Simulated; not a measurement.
# PbVF3, a composed functional: a self-consistent calculation at fixed positions

Program: an electronic-structure code (development build), plane waves with its own PAW datasets. The cell is a known structure type with other elements put in, at an estimated volume. It was generated, and needn't be a real material.

## Input

Lengths are in Å, energies in eV and positions fractional. Keys for the starting density, mixing and convergence are left out.

```yaml
crystal:
  lattice:
    - [4.14550839, 0.0, 0.0]
    - [0.0, 4.14550839, 0.0]
    - [0.0, 0.0, 4.22836813]
  atoms:
    - { symbol: Pb, position: [0.0, 0.0, 0.0] }
    - { symbol: V, position: [0.5, 0.5, 0.523] }
    - { symbol: F, position: [0.5, 0.5, 0.066] }
    - { symbol: F, position: [0.5, 0.0, 0.567] }
    - { symbol: F, position: [0.0, 0.5, 0.567] }
kpoints:
  mp_grid: { grid: [4, 4, 4], shift: [0.0, 0.0, 0.5] }
magnetization:
  spin_polarized: false
scf:
  occupations: { method: fermi_dirac }
  lower_state_search: "off"
hamiltonian:
  pseudopotentials: { kind: paw }
  xc: { exchange: { slater: 0.83, rpw86: 0.17 }, correlation: lyp }
basis:
  ecutwfc: 420
```

## Result

- Free energy: -16798.1490 eV per cell, -3359.6298 eV per atom (its zero depends on the PAW datasets)
- Energy extrapolated to zero smearing: -16798.0215 eV per cell
- Valence electrons: 48
- k-points at the start of the run: 12
- Spin: not polarised

Electrons near each atom are the smooth valence density's integral over a sphere (radii in Å: Pb 1.40, V 1.40, F 0.96). The spheres may overlap, only waves up to 11 Å⁻¹ are summed, and the values aren't ionic charges.

| Atom | Electrons |
|---|---|
| Pb 1 | 11.82 |
| V 2 | 12.33 |
| F 3 | 6.67 |
| F 4 | 6.66 |
| F 5 | 6.66 |

Long-wave Fourier components of the smooth valence density, as its integral over the cell times exp(-iG·r), in electrons:

| h k l | d, Å | Re | Im |
|---|---|---|---|
| 0 0 1 | 4.228 | -5.76 | 3.97 |
| 0 1 0 | 4.146 | -6.39 | 0.00 |
| 1 0 0 | 4.146 | -6.39 | 0.00 |
| 0 1 1 | 2.960 | 10.5 | 1.00 |
| 0 1 -1 | 2.960 | 10.5 | -1.00 |
| 1 0 1 | 2.960 | 10.5 | 1.00 |
| 1 0 -1 | 2.960 | 10.5 | -1.00 |
| 1 1 0 | 2.931 | 10.0 | 0.00 |
| 1 -1 0 | 2.931 | 10.0 | 0.00 |
| 1 1 1 | 2.409 | 11.7 | -4.75 |
| 1 1 -1 | 2.409 | 11.7 | 4.75 |
| 1 -1 1 | 2.409 | 11.7 | -4.75 |
| 1 -1 -1 | 2.409 | 11.7 | 4.75 |
| 0 0 2 | 2.114 | 18.9 | -11.1 |

This state isn't known to be the ground state.
